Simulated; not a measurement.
# CoF3Cs, PBE +U: a self-consistent calculation at fixed positions

Program: an electronic-structure code (development build), plane waves with its own PAW datasets. The cell is a known structure type with other elements put in, at an estimated volume. It was generated, and needn't be a real material.

## Input

Lengths are in Å, energies in eV and positions fractional. Keys for the starting density, mixing and convergence are left out.

```yaml
crystal:
  lattice:
    - [4.1007809, 0.0, 0.0]
    - [0.0, 4.1007809, 0.0]
    - [0.0, 0.0, 4.1007809]
  atoms:
    - { symbol: Co, position: [0.0, 0.0, 0.0], spin: 3.0 }
    - { symbol: F, position: [0.5, 0.0, 0.0] }
    - { symbol: F, position: [0.0, 0.5, 0.0] }
    - { symbol: F, position: [0.0, 0.0, 0.5] }
    - { symbol: Cs, position: [0.5, 0.5, 0.5] }
kpoints:
  mp_grid: { grid: [5, 5, 5], shift: [0.5, 0.5, 0.5] }
magnetization:
  spin_polarized: true
scf:
  occupations: { method: gaussian, width: 0.0397 }
hamiltonian:
  pseudopotentials: { kind: paw }
  xc: pbe
  hubbard:
    projectors: all-electron-ortho-atomic
    sites: [{ species: Co, l: d, u_eff: 5.34 }]
basis:
  ecutwfc: 420
```

## Result

- Free energy: -13223.2204 eV per cell, -2644.6441 eV per atom (its zero depends on the PAW datasets)
- Energy extrapolated to zero smearing: -13223.2204 eV per cell
- Valence electrons: 47
- k-points at the start of the run: 63 (the crystal's symmetry wasn't imposed)
- Spin: collinear
- Total spin moment of the cell: about 3.0 μB

Electrons near each atom are the smooth valence density's integral over a sphere (radii in Å: Co 1.39, F 0.96, Cs 1.40). The spheres may overlap, only waves up to 11 Å⁻¹ are summed, and the values aren't ionic charges. The spin moments are the program's own, from other spheres that don't overlap.

| Atom | Electrons | Spin moment, μB |
|---|---|---|
| Co 1 | 16.36 | 2.65 |
| F 2 | 6.74 | 0.05 |
| F 3 | 6.74 | 0.05 |
| F 4 | 6.74 | 0.05 |
| Cs 5 | 6.77 | 0.00 |

Eigenvalues of the Hubbard occupation matrices (spin up; spin down):

- Co 1 3d: 1.00 1.00 1.00 1.00 1.00; 0.03 0.08 0.08 1.00 1.00

Long-wave Fourier components of the smooth valence density, as the integral over the cell of the density times exp(-iG·r), in electrons:

| h k l | d, Å | Re | Im |
|---|---|---|---|
| 0 0 1 | 4.101 | 15.3 | 0.00 |
| 0 1 0 | 4.101 | 15.3 | 0.00 |
| 1 0 0 | 4.101 | 15.3 | 0.00 |
| 0 1 1 | 2.900 | 9.58 | 0.00 |
| 0 1 -1 | 2.900 | 9.53 | 0.00 |
| 1 0 1 | 2.900 | 9.58 | 0.00 |
| 1 0 -1 | 2.900 | 9.53 | 0.00 |
| 1 1 0 | 2.900 | 9.58 | 0.00 |
| 1 -1 0 | 2.900 | 9.53 | 0.00 |
| 1 1 1 | 2.368 | -4.75 | 0.00 |
| 1 1 -1 | 2.368 | -4.79 | 0.00 |
| 1 -1 1 | 2.368 | -4.79 | 0.00 |
| 1 -1 -1 | 2.368 | -4.79 | 0.00 |
| 0 0 2 | 2.050 | 22.8 | 0.00 |

This state isn't known to be the ground state.
